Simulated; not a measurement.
# S4GaInPdAs3Y3, PBE: a self-consistent calculation at fixed positions

Program: an electronic-structure code (development build), plane waves with its own PAW datasets. The cell is a stack of two films. It was generated, and needn't be a real material.

## Input

Lengths are in Å, energies in eV and positions fractional. Keys for the starting density, mixing and convergence are left out.

```yaml
crystal:
  lattice:
    - [3.652882, -0.025668, 0.016377]
    - [-0.928995, -3.344843, -0.008071]
    - [0.098168, 0.02448, 21.670607]
  atoms:
    - { symbol: S, position: [0.149779, 0.021786, 0.363277] }
    - { symbol: S, position: [0.834124, 0.42757, 0.221555] }
    - { symbol: Ga, position: [0.858376, 0.435996, 0.341698] }
    - { symbol: In, position: [0.759376, 0.374321, 0.047555] }
    - { symbol: Pd, position: [0.135344, 0.057434, 0.488053] }
    - { symbol: S, position: [0.466999, 0.704178, 0.128947] }
    - { symbol: S, position: [0.808026, 0.36739, 0.505357] }
    - { symbol: As, position: [0.959372, 0.419577, 0.635103] }
    - { symbol: As, position: [0.997805, 0.371244, 0.748969] }
    - { symbol: As, position: [0.93508, 0.420568, 0.881492] }
    - { symbol: "Y", position: [0.499871, 0.931004, 0.686126] }
    - { symbol: "Y", position: [0.429389, 0.924925, 0.826473] }
    - { symbol: "Y", position: [0.409092, 0.845147, 0.962665] }
kpoints:
  mp_grid: { grid: [5, 5, 1], shift: [0.0, 0.0, 0.0] }
magnetization:
  spin_polarized: false
scf:
  occupations: { method: fermi_dirac }
  lower_state_search: "off"
hamiltonian:
  pseudopotentials: { kind: paw }
  xc: pbe
basis:
  ecutwfc: 420
```

## Result

- Free energy: -46073.2005 eV per cell, -3544.0923 eV per atom (its zero depends on the PAW datasets)
- Energy extrapolated to zero smearing: -46073.0783 eV per cell
- Valence electrons: 146
- k-points at the start of the run: 13
- Spin: not polarised

Electrons near each atom are the smooth valence density's integral over a sphere (radii in Å: S 1.32, Ga 1.40, In 1.40, Pd 1.40, As 1.40, Y 1.40). The spheres may overlap, only waves up to 11 Å⁻¹ are summed, and the values aren't ionic charges.

| Atom | Electrons |
|---|---|
| S 1 | 5.68 |
| S 2 | 4.91 |
| Ga 3 | 12.47 |
| In 4 | 11.62 |
| Pd 5 | 17.90 |
| S 6 | 5.07 |
| S 7 | 6.31 |
| As 8 | 14.45 |
| As 9 | 14.58 |
| As 10 | 14.59 |
| Y 11 | 9.57 |
| Y 12 | 9.43 |
| Y 13 | 9.16 |

Long-wave Fourier components of the smooth valence density, as its integral over the cell times exp(-iG·r), in electrons:

| h k l | d, Å | Re | Im |
|---|---|---|---|
| 0 0 1 | 21.670 | -4.87 | 27.8 |
| 0 0 2 | 10.835 | 2.45 | 10.1 |
| 0 0 3 | 7.223 | 5.32 | -9.36 |
| 0 0 4 | 5.418 | -0.38 | 0.91 |
| 0 0 5 | 4.334 | -21.0 | -7.04 |
| 0 0 6 | 3.612 | 25.1 | -6.49 |
| 1 0 0 | 3.526 | 31.7 | 10.2 |
| 1 0 1 | 3.485 | -14.4 | 16.6 |
| 1 0 -1 | 3.476 | -26.6 | 1.91 |
| 1 0 2 | 3.361 | 1.38 | 1.59 |
| 0 1 0 | 3.351 | -17.6 | -23.3 |
| 1 0 -2 | 3.345 | -6.94 | -13.9 |
| 0 1 -1 | 3.313 | -15.4 | 11.4 |
| 0 1 1 | 3.311 | -5.81 | 8.28 |

This state isn't known to be the ground state.
